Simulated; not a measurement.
# TiNaF2, PBE +U: a self-consistent calculation at fixed positions

Program: an electronic-structure code (development build), plane waves with its own PAW datasets. The cell is a known structure type with other elements put in, then strained and with its atoms displaced. It was generated, and needn't be a real material.

## Input

Lengths are in Å, energies in eV and positions fractional. Keys for the starting density, mixing and convergence are left out.

```yaml
crystal:
  lattice:
    - [1.552988, 2.637066, -0.001069]
    - [-1.558423, 2.640204, 0.006946]
    - [-1.572461, 0.887821, 6.19572]
  atoms:
    - { symbol: Ti, position: [0.001799, 0.997599, 0.003032] }
    - { symbol: Na, position: [0.478279, 0.987283, 0.516472] }
    - { symbol: F, position: [0.23116, 0.457423, 0.812152] }
    - { symbol: F, position: [0.729578, 0.572444, 0.183785] }
kpoints:
  mp_grid: { grid: [7, 7, 3], shift: [0.0, 0.0, 0.0] }
magnetization:
  spin_polarized: true
scf:
  occupations: { method: tetrahedron }
hamiltonian:
  pseudopotentials: { kind: paw }
  xc: pbe
  hubbard:
    projectors: all-electron-ortho-atomic
    sites: [{ species: Ti, l: d, u_eff: 3.24 }]
basis:
  ecutwfc: 420
```

## Result

- Free energy: -5602.5891 eV per cell, -1400.6473 eV per atom (its zero depends on the PAW datasets)
- Valence electrons: 35
- k-points at the start of the run: 74
- Spin: collinear
- Total spin moment of the cell: about 2.4 μB

Electrons near each atom are the smooth valence density's integral over a sphere (radii in Å: Ti 1.40, Na 1.40, F 0.96). The spheres may overlap, only waves up to 11 Å⁻¹ are summed, and the values aren't ionic charges. The spin moments are the program's own, from other spheres that don't overlap.

| Atom | Electrons | Spin moment, μB |
|---|---|---|
| Ti 1 | 11.34 | 1.44 |
| Na 2 | 8.36 | 0.01 |
| F 3 | 6.78 | 0.04 |
| F 4 | 6.78 | 0.04 |

Eigenvalues of the Hubbard occupation matrices (spin up; spin down):

- Ti 1 3d: 0.09 0.12 0.37 0.98 0.98; 0.03 0.04 0.04 0.08 0.10

Long-wave Fourier components of the smooth valence density, as its integral over the cell times exp(-iG·r), in electrons:

| h k l | d, Å | Re | Im |
|---|---|---|---|
| 0 0 1 | 6.191 | 7.47 | 0.70 |
| 0 0 2 | 3.095 | 6.53 | -1.87 |
| 0 1 1 | 2.657 | 0.01 | 0.16 |
| 1 0 0 | 2.649 | 0.51 | -0.94 |
| 1 1 0 | 2.612 | -2.93 | -1.42 |
| 1 0 -1 | 2.575 | 3.44 | 0.50 |
| 0 1 0 | 2.573 | 3.46 | 1.48 |
| 1 1 1 | 2.540 | 2.72 | 0.17 |
| 0 1 2 | 2.328 | 20.0 | -1.45 |
| 1 0 1 | 2.316 | 20.2 | 1.17 |
| 1 1 -1 | 2.292 | 18.0 | 2.07 |
| 1 0 -2 | 2.176 | -6.02 | -2.37 |
| 0 1 -1 | 2.169 | -5.96 | -0.19 |
| 1 1 2 | 2.153 | -3.89 | -0.45 |

This state isn't known to be the ground state.
